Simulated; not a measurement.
# F6PtO2, r2SCAN: a self-consistent calculation at fixed positions

Program: an electronic-structure code (development build), plane waves with its own PAW datasets. The cell is a known structure type with other elements put in, at an estimated volume. It was generated, and needn't be a real material.

## Input

Lengths are in Å, energies in eV and positions fractional. Keys for the starting density, mixing and convergence are left out.

```yaml
crystal:
  lattice:
    - [4.853582, 0.0, 0.0]
    - [-1.020191, 4.770145, 0.0]
    - [-0.059345, -1.001337, 4.817703]
  atoms:
    - { symbol: F, position: [0.0836, 0.7671, 0.6794] }
    - { symbol: F, position: [0.9164, 0.2329, 0.3206] }
    - { symbol: F, position: [0.3057, 0.9531, 0.2026] }
    - { symbol: F, position: [0.6943, 0.0469, 0.7974] }
    - { symbol: Pt, position: [0.0, 0.0, 0.0] }
    - { symbol: O, position: [0.5392, 0.4276, 0.5536] }
    - { symbol: O, position: [0.4608, 0.5724, 0.4464] }
    - { symbol: F, position: [0.2282, 0.3219, 0.9101] }
    - { symbol: F, position: [0.7718, 0.6781, 0.0899] }
kpoints:
  mp_grid: { grid: [4, 4, 4], shift: [0.5, 0.5, 0.0] }
magnetization:
  spin_polarized: false
scf:
  occupations: { method: fermi_dirac }
  lower_state_search: "off"
hamiltonian:
  pseudopotentials: { kind: paw }
  xc: r2scan
basis:
  ecutwfc: 500
```

## Result

- Free energy: -18517.9699 eV per cell, -2057.5522 eV per atom (its zero depends on the PAW datasets)
- Energy extrapolated to zero smearing: -18517.8069 eV per cell
- Valence electrons: 72
- k-points at the start of the run: 32
- Spin: not polarised

Electrons near each atom are the smooth valence density's integral over a sphere (radii in Å: F 0.96, Pt 1.40, O 0.95). The spheres may overlap, only waves up to 11 Å⁻¹ are summed, and the values aren't ionic charges.

| Atom | Electrons |
|---|---|
| F 1 | 6.73 |
| F 2 | 6.73 |
| F 3 | 6.73 |
| F 4 | 6.73 |
| Pt 5 | 18.29 |
| O 6 | 6.21 |
| O 7 | 6.21 |
| F 8 | 6.73 |
| F 9 | 6.73 |

Long-wave Fourier components of the smooth valence density, as its integral over the cell times exp(-iG·r), in electrons:

| h k l | d, Å | Re | Im |
|---|---|---|---|
| 0 0 1 | 4.818 | 13.6 | 0.00 |
| 1 0 0 | 4.739 | 12.6 | 0.00 |
| 0 1 0 | 4.670 | 12.9 | 0.00 |
| 0 1 -1 | 3.757 | 18.8 | 0.00 |
| 1 -1 0 | 3.756 | 17.2 | 0.00 |
| 1 0 -1 | 3.476 | 15.5 | 0.00 |
| 1 0 1 | 3.288 | 15.3 | 0.00 |
| 1 -1 1 | 3.151 | 11.9 | 0.00 |
| 0 1 1 | 3.057 | 15.8 | 0.00 |
| 1 1 0 | 3.017 | 14.0 | 0.00 |
| 1 -1 -1 | 2.804 | 12.3 | 0.00 |
| 1 1 -1 | 2.773 | 11.1 | 0.00 |
| 0 0 2 | 2.409 | 4.02 | 0.00 |
| 1 1 1 | 2.384 | -25.8 | 0.00 |

This state isn't known to be the ground state.
